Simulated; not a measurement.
# HfF5, r2SCAN: a self-consistent calculation at fixed positions

Program: an electronic-structure code (development build), plane waves with its own PAW datasets. The system is an isolated atom, molecule or cluster in a periodic box.

## Input

Lengths are in Å, energies in eV and positions fractional. Keys for the starting density, mixing and convergence are left out.

```yaml
crystal:
  lattice:
    - [11.75765, 0.0, 0.0]
    - [0.0, 11.75765, 0.0]
    - [0.0, 0.0, 11.75765]
  atoms:
    - { symbol: Hf, position: [0.5, 0.5, 0.5] }
    - { symbol: F, position: [0.683496945, 0.5, 0.5] }
    - { symbol: F, position: [0.408251527, 0.658913016, 0.5] }
    - { symbol: F, position: [0.408251527, 0.341086984, 0.5] }
    - { symbol: F, position: [0.5, 0.5, 0.683496945] }
    - { symbol: F, position: [0.5, 0.5, 0.316503055] }
kpoints:
  mp_grid: { grid: [1, 1, 1], shift: [0.0, 0.0, 0.0] }
magnetization:
  spin_polarized: true
scf:
  occupations: { method: cold, width: 0.0346 }
hamiltonian:
  pseudopotentials: { kind: paw }
  xc: r2scan
basis:
  ecutwfc: 500
```

## Result

- Free energy: -19782.6171 eV per cell, -3297.1029 eV per atom (its zero depends on the PAW datasets)
- Energy extrapolated to zero smearing: -19782.6171 eV per cell
- Valence electrons: 61
- k-points at the start of the run: 1 (the crystal's symmetry wasn't imposed)
- Spin: collinear
- Total spin moment of the cell: about 1.0 μB

Electrons near each atom are the smooth valence density's integral over a sphere (radii in Å: Hf 1.40, F 0.96). The spheres may overlap, only waves up to 11 Å⁻¹ are summed, and the values aren't ionic charges. The spin moments are the program's own, from other spheres that don't overlap.

| Atom | Electrons | Spin moment, μB |
|---|---|---|
| Hf 1 | 23.56 | -0.02 |
| F 2 | 6.60 | 0.16 |
| F 3 | 6.60 | 0.16 |
| F 4 | 6.59 | 0.20 |
| F 5 | 6.58 | 0.25 |
| F 6 | 6.58 | 0.25 |

Long-wave Fourier components of the smooth valence density, as its integral over the cell times exp(-iG·r), in electrons:

| h k l | d, Å | Re | Im |
|---|---|---|---|
| 0 0 1 | 11.758 | -51.1 | 0.00 |
| 0 1 0 | 11.758 | -53.1 | 0.02 |
| 1 0 0 | 11.758 | -53.1 | -1.25 |
| 0 1 1 | 8.314 | 43.6 | -0.02 |
| 0 1 -1 | 8.314 | 43.6 | -0.02 |
| 1 0 1 | 8.314 | 43.5 | 1.23 |
| 1 0 -1 | 8.314 | 43.5 | 1.23 |
| 1 1 0 | 8.314 | 46.5 | -2.30 |
| 1 -1 0 | 8.314 | 46.5 | -2.27 |
| 1 1 1 | 6.788 | -37.3 | 2.25 |
| 1 1 -1 | 6.788 | -37.3 | 2.25 |
| 1 -1 1 | 6.788 | -37.3 | 2.22 |
| 1 -1 -1 | 6.788 | -37.3 | 2.22 |
| 0 0 2 | 5.879 | 33.3 | 0.00 |

This state isn't known to be the ground state.
